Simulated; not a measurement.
# OSH2, PBE: a self-consistent calculation at fixed positions

Program: an electronic-structure code (development build), plane waves with its own PAW datasets. The system is an isolated atom, molecule or cluster in a periodic box.

## Input

Lengths are in Å, energies in eV and positions fractional. Keys for the starting density, mixing and convergence are left out.

```yaml
crystal:
  lattice:
    - [13.027579, 0.0, 0.0]
    - [0.0, 13.407947, 0.0]
    - [0.0, 0.0, 13.797069]
  atoms:
    - { symbol: O, position: [0.474461663, 0.540413495, 0.431795263] }
    - { symbol: S, position: [0.457299783, 0.506120836, 0.554929718] }
    - { symbol: H, position: [0.542651902, 0.555673288, 0.432788986] }
    - { symbol: H, position: [0.542700217, 0.444326712, 0.568204737] }
kpoints:
  mp_grid: { grid: [1, 1, 1], shift: [0.0, 0.0, 0.0] }
magnetization:
  spin_polarized: false
scf:
  occupations: { method: methfessel_paxton, width: 0.0157 }
  lower_state_search: "off"
hamiltonian:
  pseudopotentials: { kind: paw }
  xc: pbe
basis:
  ecutwfc: 420
```

## Result

- Free energy: -1499.6969 eV per cell, -374.9242 eV per atom (its zero depends on the PAW datasets)
- Energy extrapolated to zero smearing: -1499.6969 eV per cell
- Valence electrons: 14
- k-points at the start of the run: 1
- Spin: not polarised

Electrons near each atom are the smooth valence density's integral over a sphere (radii in Å: O 0.95, S 1.32, H 0.66). The spheres may overlap, only waves up to 11 Å⁻¹ are summed, and the values aren't ionic charges.

| Atom | Electrons |
|---|---|
| O 1 | 5.84 |
| S 2 | 5.54 |
| H 3 | 1.22 |
| H 4 | 0.72 |

Long-wave Fourier components of the smooth valence density, as its integral over the cell times exp(-iG·r), in electrons:

| h k l | d, Å | Re | Im |
|---|---|---|---|
| 0 0 1 | 13.797 | -12.6 | -0.54 |
| 0 1 0 | 13.408 | -13.3 | 1.72 |
| 1 0 0 | 13.028 | -13.2 | -2.12 |
| 0 1 1 | 9.616 | 12.6 | -1.02 |
| 0 1 -1 | 9.616 | 11.1 | -2.04 |
| 1 0 1 | 9.472 | 11.9 | 2.52 |
| 1 0 -1 | 9.472 | 11.8 | 1.28 |
| 1 1 0 | 9.344 | 12.8 | 0.35 |
| 1 -1 0 | 9.344 | 12.2 | 3.69 |
| 1 1 1 | 7.736 | -12.3 | -0.96 |
| 1 1 -1 | 7.736 | -10.7 | 0.29 |
| 1 -1 1 | 7.736 | -10.3 | -3.85 |
| 1 -1 -1 | 7.736 | -11.6 | -2.76 |
| 0 0 2 | 6.899 | 8.75 | 1.03 |

This state isn't known to be the ground state.
